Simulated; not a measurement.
# F12V2Hf2, PBE +U: a self-consistent calculation at fixed positions

Program: an electronic-structure code (development build), plane waves with its own PAW datasets. The cell matches entry 1532184 of the Crystallography Open Database, at 1.042 times its volume per atom.

## Input

Lengths are in Å, energies in eV and positions fractional. Keys for the starting density, mixing and convergence are left out.

```yaml
crystal:
  lattice:
    - [4.07654628, 8.15309256, 4.07654628]
    - [4.07654628, 0.0, 4.07654628]
    - [-4.07654628, 0.0, 4.07654628]
  atoms:
    - { symbol: F, position: [0.0, 0.24491, 0.24491] }
    - { symbol: F, position: [0.5, 0.24491, 0.74491] }
    - { symbol: F, position: [0.0, 0.75509, 0.75509] }
    - { symbol: F, position: [0.5, 0.75509, 0.25509] }
    - { symbol: F, position: [0.0, 0.24491, 0.75509] }
    - { symbol: F, position: [0.5, 0.24491, 0.25509] }
    - { symbol: F, position: [0.0, 0.75509, 0.24491] }
    - { symbol: F, position: [0.5, 0.75509, 0.74491] }
    - { symbol: F, position: [0.24491, 0.75509, 0.0] }
    - { symbol: F, position: [0.74491, 0.75509, 0.5] }
    - { symbol: F, position: [0.25509, 0.24491, 0.5] }
    - { symbol: F, position: [0.75509, 0.24491, 0.0] }
    - { symbol: V, position: [0.0, 0.5, 0.5], spin: 2.0 }
    - { symbol: V, position: [0.5, 0.5, 0.0], spin: -2.0 }
    - { symbol: Hf, position: [0.0, 0.0, 0.0] }
    - { symbol: Hf, position: [0.5, 0.0, 0.5] }
kpoints:
  mp_grid: { grid: [3, 4, 3], shift: [0.5, 0.0, 0.5] }
magnetization:
  spin_polarized: true
scf:
  occupations: { method: fermi_dirac }
hamiltonian:
  pseudopotentials: { kind: paw }
  xc: pbe
  hubbard:
    projectors: all-electron-ortho-atomic
    sites: [{ species: V, l: d, u_eff: 6.7 }]
basis:
  ecutwfc: 420
```

## Result

- Free energy: -46984.4589 eV per cell, -2936.5287 eV per atom (its zero depends on the PAW datasets)
- Energy extrapolated to zero smearing: -46984.4589 eV per cell
- Valence electrons: 162
- k-points at the start of the run: 14
- Spin: collinear
- Total spin moment of the cell: about 0.0 μB

Electrons near each atom are the smooth valence density's integral over a sphere (radii in Å: F 0.96, V 1.40, Hf 1.40). The spheres may overlap, only waves up to 11 Å⁻¹ are summed, and the values aren't ionic charges. The spin moments are the program's own, from other spheres that don't overlap.

| Atom | Electrons | Spin moment, μB |
|---|---|---|
| F 1 | 6.77 | 0.00 |
| F 2 | 6.77 | 0.00 |
| F 3 | 6.77 | 0.00 |
| F 4 | 6.77 | 0.00 |
| F 5 | 6.77 | 0.00 |
| F 6 | 6.77 | 0.00 |
| F 7 | 6.77 | 0.00 |
| F 8 | 6.77 | 0.00 |
| F 9 | 6.77 | 0.00 |
| F 10 | 6.77 | 0.00 |
| F 11 | 6.77 | 0.00 |
| F 12 | 6.77 | 0.00 |
| V 13 | 12.11 | 2.28 |
| V 14 | 12.11 | -2.28 |
| Hf 15 | 24.53 | 0.00 |
| Hf 16 | 24.53 | 0.00 |

Long-wave Fourier components of the smooth valence density, as its integral over the cell times exp(-iG·r), in electrons:

| h k l | d, Å | Re | Im |
|---|---|---|---|
| 0 1 0 | 4.707 | 24.2 | 0.00 |
| 1 0 1 | 4.707 | 24.2 | 0.00 |
| 1 0 -1 | 4.707 | 24.2 | 0.00 |
| 2 1 0 | 4.707 | 24.2 | 0.00 |
| 1 1 1 | 4.077 | 84.6 | 0.00 |
| 1 1 -1 | 4.077 | 84.6 | 0.00 |
| 2 0 0 | 4.077 | 84.6 | 0.00 |
| 3 1 1 | 2.883 | 28.5 | 0.00 |
| 3 1 -1 | 2.883 | 28.5 | 0.00 |
| 0 0 2 | 2.883 | 28.5 | 0.00 |
| 1 -1 1 | 2.883 | 28.5 | 0.00 |
| 1 -1 -1 | 2.883 | 28.5 | 0.00 |
| 2 2 0 | 2.883 | 28.5 | 0.00 |
| 3 2 1 | 2.458 | 15.0 | 0.00 |

This state isn't known to be the ground state.
